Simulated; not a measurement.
# YS2Pb3, a composed functional: a self-consistent calculation at fixed positions

Program: an electronic-structure code (development build), plane waves with its own PAW datasets. The cell is a known structure type with other elements put in, at an estimated volume, with no exact symmetry. It was generated, and needn't be a real material.

## Input

Lengths are in Å, energies in eV and positions fractional. Keys for the starting density, mixing and convergence are left out.

```yaml
crystal:
  lattice:
    - [7.29707623, 0.29678278, 0.09425497]
    - [-3.39151545, 5.88268559, -0.18637244]
    - [0.05207181, -0.08882665, 3.95384156]
  atoms:
    - { symbol: "Y", position: [0.007535, 0.978791, 0.968111] }
    - { symbol: S, position: [0.330939, 0.667843, 0.027831] }
    - { symbol: S, position: [0.661086, 0.320543, 0.932947] }
    - { symbol: Pb, position: [0.477485, 0.979225, 0.46276] }
    - { symbol: Pb, position: [0.474617, 0.505028, 0.565903] }
    - { symbol: Pb, position: [0.990294, 0.504943, 0.445106] }
kpoints:
  mp_grid: { grid: [3, 3, 5], shift: [0.5, 0.0, 0.5] }
magnetization:
  spin_polarized: false
scf:
  occupations: { method: fermi_dirac }
  lower_state_search: "off"
hamiltonian:
  pseudopotentials: { kind: paw }
  xc: { exchange: pbe, correlation: lda }
basis:
  ecutwfc: 420
```

## Result

- Free energy: -41739.7374 eV per cell, -6956.6229 eV per atom (its zero depends on the PAW datasets)
- Energy extrapolated to zero smearing: -41739.6747 eV per cell
- Valence electrons: 65
- k-points at the start of the run: 23
- Spin: not polarised

Electrons near each atom are the smooth valence density's integral over a sphere (radii in Å: Y 1.40, S 1.32, Pb 1.40). The spheres may overlap, only waves up to 11 Å⁻¹ are summed, and the values aren't ionic charges.

| Atom | Electrons |
|---|---|
| Y 1 | 8.67 |
| S 2 | 5.53 |
| S 3 | 5.36 |
| Pb 4 | 12.08 |
| Pb 5 | 12.07 |
| Pb 6 | 11.99 |

Long-wave Fourier components of the smooth valence density, as its integral over the cell times exp(-iG·r), in electrons:

| h k l | d, Å | Re | Im |
|---|---|---|---|
| 1 0 0 | 6.470 | -7.93 | -3.37 |
| 0 1 0 | 6.011 | -7.74 | 3.20 |
| 1 -1 0 | 6.005 | -8.54 | -0.53 |
| 0 0 1 | 3.950 | -13.3 | 0.61 |
| 1 1 0 | 3.642 | 4.57 | -0.56 |
| 2 -1 0 | 3.638 | 4.72 | -4.43 |
| 1 -2 0 | 3.392 | 3.72 | -2.01 |
| 0 1 -1 | 3.375 | 8.39 | 0.89 |
| 1 -1 1 | 3.374 | 11.6 | 7.30 |
| 1 0 1 | 3.372 | 9.07 | -2.16 |
| 1 0 -1 | 3.370 | 11.3 | 4.84 |
| 2 0 0 | 3.235 | 26.1 | 4.99 |
| 0 1 1 | 3.232 | 11.4 | -2.18 |
| 1 -1 -1 | 3.230 | 9.42 | -9.76 |

This state isn't known to be the ground state.
